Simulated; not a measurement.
# Pd2B2Ta, PBEsol with spin-orbit coupling: a self-consistent calculation at fixed positions

Program: an electronic-structure code (development build), plane waves with its own PAW datasets. The cell is a known structure type with other elements put in, at an estimated volume. It was generated, and needn't be a real material.

## Input

Lengths are in Å, energies in eV and positions fractional. Keys for the starting density, mixing and convergence are left out.

```yaml
crystal:
  lattice:
    - [0.0, 3.62502741, 0.0]
    - [3.62502741, 0.0, 0.0]
    - [1.81251371, 1.81251371, -4.36616801]
  atoms:
    - { symbol: Pd, position: [0.75, 0.25, 0.5], spin: 1, spin_axis: [0.35799, 0.35799, -0.86237] }
    - { symbol: Pd, position: [0.25, 0.75, 0.5], spin: 1, spin_axis: [0.35799, 0.35799, -0.86237] }
    - { symbol: B, position: [0.375, 0.375, 0.25] }
    - { symbol: B, position: [0.625, 0.625, 0.75] }
    - { symbol: Ta, position: [0.0, 0.0, 0.0] }
kpoints:
  mp_grid: { grid: [5, 5, 4], shift: [0.0, 0.0, 0.5] }
magnetization:
  noncollinear: true
  spin_orbit: true
scf:
  occupations: { method: fermi_dirac }
hamiltonian:
  pseudopotentials: { kind: paw_fr }
  xc: pbesol
basis:
  ecutwfc: 420
```

## Result

- Free energy: -23950.9275 eV per cell, -4790.1855 eV per atom (its zero depends on the PAW datasets)
- Energy extrapolated to zero smearing: -23950.8819 eV per cell
- Valence electrons: 55
- k-points at the start of the run: 30
- Spin: spinor wavefunctions, with every site's spin moment under 0.01 μB

Electrons near each atom are the smooth valence density's integral over a sphere (radii in Å: Pd 1.40, B 1.15, Ta 1.40). The spheres may overlap, only waves up to 11 Å⁻¹ are summed, and the values aren't ionic charges.

| Atom | Electrons |
|---|---|
| Pd 1 | 18.23 |
| Pd 2 | 18.23 |
| B 3 | 3.06 |
| B 4 | 3.06 |
| Ta 5 | 11.06 |

Long-wave Fourier components of the smooth valence density, as its integral over the cell times exp(-iG·r), in electrons:

| h k l | d, Å | Re | Im |
|---|---|---|---|
| 0 0 1 | 4.366 | -19.7 | 0.00 |
| 0 1 1 | 3.348 | 5.09 | 0.00 |
| 1 0 1 | 3.348 | 5.09 | 0.00 |
| 0 1 0 | 3.348 | 5.09 | 0.00 |
| 1 0 0 | 3.348 | 5.09 | 0.00 |
| 1 1 1 | 2.563 | -12.9 | 0.00 |
| 1 -1 0 | 2.563 | -12.9 | 0.00 |
| 0 1 2 | 2.270 | 5.38 | 0.00 |
| 1 0 2 | 2.270 | 5.38 | 0.00 |
| 0 1 -1 | 2.270 | 5.38 | 0.00 |
| 1 0 -1 | 2.270 | 5.38 | 0.00 |
| 1 1 2 | 2.211 | 21.0 | 0.00 |
| 1 -1 1 | 2.211 | 21.0 | 0.00 |
| 1 -1 -1 | 2.211 | 21.0 | 0.00 |

This state isn't known to be the ground state.
